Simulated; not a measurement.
# Al4Th2, a composed functional: a self-consistent calculation at fixed positions

Program: an electronic-structure code (development build), plane waves with its own PAW datasets. The cell is disordered. It was generated, and needn't be a real material.

## Input

Lengths are in Å, energies in eV and positions fractional. Keys for the starting density, mixing and convergence are left out.

```yaml
crystal:
  lattice:
    - [5.680479, -0.865246, 0.081411]
    - [-0.733624, 5.339323, 0.977149]
    - [0.878563, 0.869274, 5.572885]
  atoms:
    - { symbol: Al, position: [0.135939, 0.15059, 0.973434] }
    - { symbol: Al, position: [0.704763, 0.926642, 0.320415] }
    - { symbol: Al, position: [0.572667, 0.465445, 0.255195] }
    - { symbol: Al, position: [0.100894, 0.492797, 0.193011] }
    - { symbol: Th, position: [0.662588, 0.138939, 0.76588] }
    - { symbol: Th, position: [0.130668, 0.810368, 0.564723] }
kpoints:
  mp_grid: { grid: [4, 4, 4], shift: [0.5, 0.0, 0.5] }
magnetization:
  spin_polarized: false
scf:
  occupations: { method: fermi_dirac }
  lower_state_search: "off"
hamiltonian:
  pseudopotentials: { kind: paw }
  xc: { exchange: r2scan, correlation: pbe }
basis:
  ecutwfc: 500
```

## Result

- Free energy: -28645.5101 eV per cell, -4774.2517 eV per atom (its zero depends on the PAW datasets)
- Energy extrapolated to zero smearing: -28645.4369 eV per cell
- Valence electrons: 36
- k-points at the start of the run: 32
- Spin: not polarised

Electrons near each atom are the smooth valence density's integral over a sphere (radii in Å: Al 1.40, Th 1.40). The spheres may overlap, only waves up to 11 Å⁻¹ are summed, and the values aren't ionic charges.

| Atom | Electrons |
|---|---|
| Al 1 | 2.07 |
| Al 2 | 2.16 |
| Al 3 | 1.87 |
| Al 4 | 1.93 |
| Th 5 | 8.50 |
| Th 6 | 8.45 |

Long-wave Fourier components of the smooth valence density, as the integral over the cell of the density times exp(-iG·r), in electrons:

| h k l | d, Å | Re | Im |
|---|---|---|---|
| 1 0 0 | 5.351 | 1.83 | 1.10 |
| 0 0 1 | 5.273 | -4.98 | 6.22 |
| 0 1 0 | 4.912 | 6.90 | 0.14 |
| 0 1 1 | 4.487 | 1.11 | -0.71 |
| 1 -1 0 | 4.447 | -7.87 | -3.48 |
| 1 0 1 | 4.329 | -5.37 | 2.06 |
| 1 -1 -1 | 3.619 | 0.26 | 10.3 |
| 1 0 -1 | 3.363 | -0.36 | 3.15 |
| 1 1 1 | 3.281 | -7.71 | 1.45 |
| 1 -1 1 | 3.215 | 3.09 | -1.32 |
| 1 1 0 | 3.129 | 4.46 | 5.29 |
| 0 1 -1 | 3.084 | -2.94 | -7.89 |
| 2 -1 0 | 2.778 | -2.14 | -3.39 |
| 0 1 2 | 2.775 | 1.87 | 3.95 |

This state isn't known to be the ground state.
